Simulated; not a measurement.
# Th4Zn8, a composed functional: a self-consistent calculation at fixed positions

Program: an electronic-structure code (development build), plane waves with its own PAW datasets. The cell is a crystal's, with a point defect. It was generated, and needn't be a real material.

## Input

Lengths are in Å, energies in eV and positions fractional. Keys for the starting density, mixing and convergence are left out.

```yaml
crystal:
  lattice:
    - [-2.33999, 3.831997, 3.843381]
    - [7.218124, 3.981614, 3.815338]
    - [2.46201, 3.934763, -3.871249]
  atoms:
    - { symbol: Th, position: [0.259804, 0.030075, 0.197525] }
    - { symbol: Th, position: [0.790419, 0.525537, 0.180811] }
    - { symbol: Zn, position: [0.217183, 0.484736, 0.795549] }
    - { symbol: Th, position: [0.733719, 0.977602, 0.802834] }
    - { symbol: Th, position: [0.101952, 0.161805, 0.613889] }
    - { symbol: Zn, position: [0.593615, 0.670392, 0.597756] }
    - { symbol: Zn, position: [0.719406, 0.155509, 0.233872] }
    - { symbol: Zn, position: [0.24038, 0.658058, 0.225117] }
    - { symbol: Zn, position: [0.404227, 0.324409, 0.385761] }
    - { symbol: Zn, position: [0.889632, 0.825506, 0.413418] }
    - { symbol: Zn, position: [0.786818, 0.323544, 0.799447] }
    - { symbol: Zn, position: [0.237375, 0.849202, 0.7896] }
kpoints:
  mp_grid: { grid: [3, 3, 4], shift: [0.0, 0.5, 0.0] }
magnetization:
  spin_polarized: false
scf:
  occupations: { method: gaussian, width: 0.0871 }
  lower_state_search: "off"
hamiltonian:
  pseudopotentials: { kind: paw }
  xc: { exchange: r2scan, correlation: pbe }
basis:
  ecutwfc: 500
```

## Result

- Free energy: -79567.5541 eV per cell, -6630.6295 eV per atom (its zero depends on the PAW datasets)
- Energy extrapolated to zero smearing: -79567.5400 eV per cell
- Valence electrons: 144
- k-points at the start of the run: 19
- Spin: not polarised

Electrons near each atom are the smooth valence density's integral over a sphere (radii in Å: Th 1.40, Zn 1.40). The spheres may overlap, only waves up to 11 Å⁻¹ are summed, and the values aren't ionic charges.

| Atom | Electrons |
|---|---|
| Th 1 | 8.50 |
| Th 2 | 8.40 |
| Zn 3 | 10.80 |
| Th 4 | 8.51 |
| Th 5 | 8.88 |
| Zn 6 | 11.10 |
| Zn 7 | 11.34 |
| Zn 8 | 11.17 |
| Zn 9 | 11.28 |
| Zn 10 | 11.15 |
| Zn 11 | 11.27 |
| Zn 12 | 11.46 |

Long-wave Fourier components of the smooth valence density, as the integral over the cell of the density times exp(-iG·r), in electrons:

| h k l | d, Å | Re | Im |
|---|---|---|---|
| 0 1 0 | 8.098 | 0.38 | 0.46 |
| 0 1 1 | 5.705 | -2.74 | -3.90 |
| 1 0 0 | 5.535 | 2.06 | -1.20 |
| 0 0 1 | 5.487 | -11.7 | 1.22 |
| 1 1 0 | 5.448 | 17.6 | 6.31 |
| 1 0 -1 | 4.533 | 2.19 | -7.45 |
| 0 2 1 | 4.127 | -2.70 | 5.06 |
| 1 -1 -1 | 4.070 | -14.1 | 1.87 |
| 0 2 0 | 4.049 | -9.16 | 0.41 |
| 1 -1 0 | 4.013 | -3.05 | 2.15 |
| 1 2 0 | 3.915 | 5.99 | -2.07 |
| 0 1 -1 | 3.886 | 1.62 | -1.44 |
| 1 1 1 | 3.882 | 26.7 | -2.93 |
| 1 1 -1 | 3.850 | -12.1 | -5.28 |

This state isn't known to be the ground state.
